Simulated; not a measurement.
# ScCdBr3, LDA: a self-consistent calculation at fixed positions

Program: an electronic-structure code (development build), plane waves with its own PAW datasets. The cell is a known structure type with other elements put in, at an estimated volume. It was generated, and needn't be a real material.

## Input

Lengths are in Å, energies in eV and positions fractional. Keys for the starting density, mixing and convergence are left out.

```yaml
crystal:
  lattice:
    - [5.014295, 0.0, 0.0]
    - [0.0, 5.014295, 0.0]
    - [0.0, 0.0, 5.014295]
  atoms:
    - { symbol: Sc, position: [0.0, 0.0, 0.0] }
    - { symbol: Cd, position: [0.5, 0.5, 0.5] }
    - { symbol: Br, position: [0.0, 0.5, 0.5] }
    - { symbol: Br, position: [0.5, 0.0, 0.5] }
    - { symbol: Br, position: [0.5, 0.5, 0.0] }
kpoints:
  mp_grid: { grid: [4, 4, 4], shift: [0.0, 0.0, 0.0] }
magnetization:
  spin_polarized: false
scf:
  occupations: { method: methfessel_paxton, width: 0.0211 }
  lower_state_search: "off"
hamiltonian:
  pseudopotentials: { kind: paw }
  xc: lda
basis:
  ecutwfc: 420
```

## Result

- Free energy: -18289.1320 eV per cell, -3657.8264 eV per atom (its zero depends on the PAW datasets)
- Energy extrapolated to zero smearing: -18289.1319 eV per cell
- Valence electrons: 52
- k-points at the start of the run: 10
- Spin: not polarised

Electrons near each atom are the smooth valence density's integral over a sphere (radii in Å: Sc 1.40, Cd 1.40, Br 1.40). The spheres may overlap, only waves up to 11 Å⁻¹ are summed, and the values aren't ionic charges.

| Atom | Electrons |
|---|---|
| Sc 1 | 9.20 |
| Cd 2 | 19.16 |
| Br 3 | 6.21 |
| Br 4 | 6.21 |
| Br 5 | 6.21 |

Long-wave Fourier components of the smooth valence density, as its integral over the cell times exp(-iG·r), in electrons:

| h k l | d, Å | Re | Im |
|---|---|---|---|
| 0 0 1 | 5.014 | -13.6 | 0.00 |
| 0 1 0 | 5.014 | -13.6 | 0.00 |
| 1 0 0 | 5.014 | -13.6 | 0.00 |
| 0 1 1 | 3.546 | 18.1 | 0.00 |
| 0 1 -1 | 3.546 | 18.1 | 0.00 |
| 1 0 1 | 3.546 | 18.1 | 0.00 |
| 1 0 -1 | 3.546 | 18.1 | 0.00 |
| 1 1 0 | 3.546 | 18.1 | 0.00 |
| 1 -1 0 | 3.546 | 18.1 | 0.00 |
| 1 1 1 | 2.895 | 0.98 | 0.00 |
| 1 1 -1 | 2.895 | 0.98 | 0.00 |
| 1 -1 1 | 2.895 | 0.98 | 0.00 |
| 1 -1 -1 | 2.895 | 0.98 | 0.00 |
| 0 0 2 | 2.507 | 22.8 | 0.00 |

This state isn't known to be the ground state.
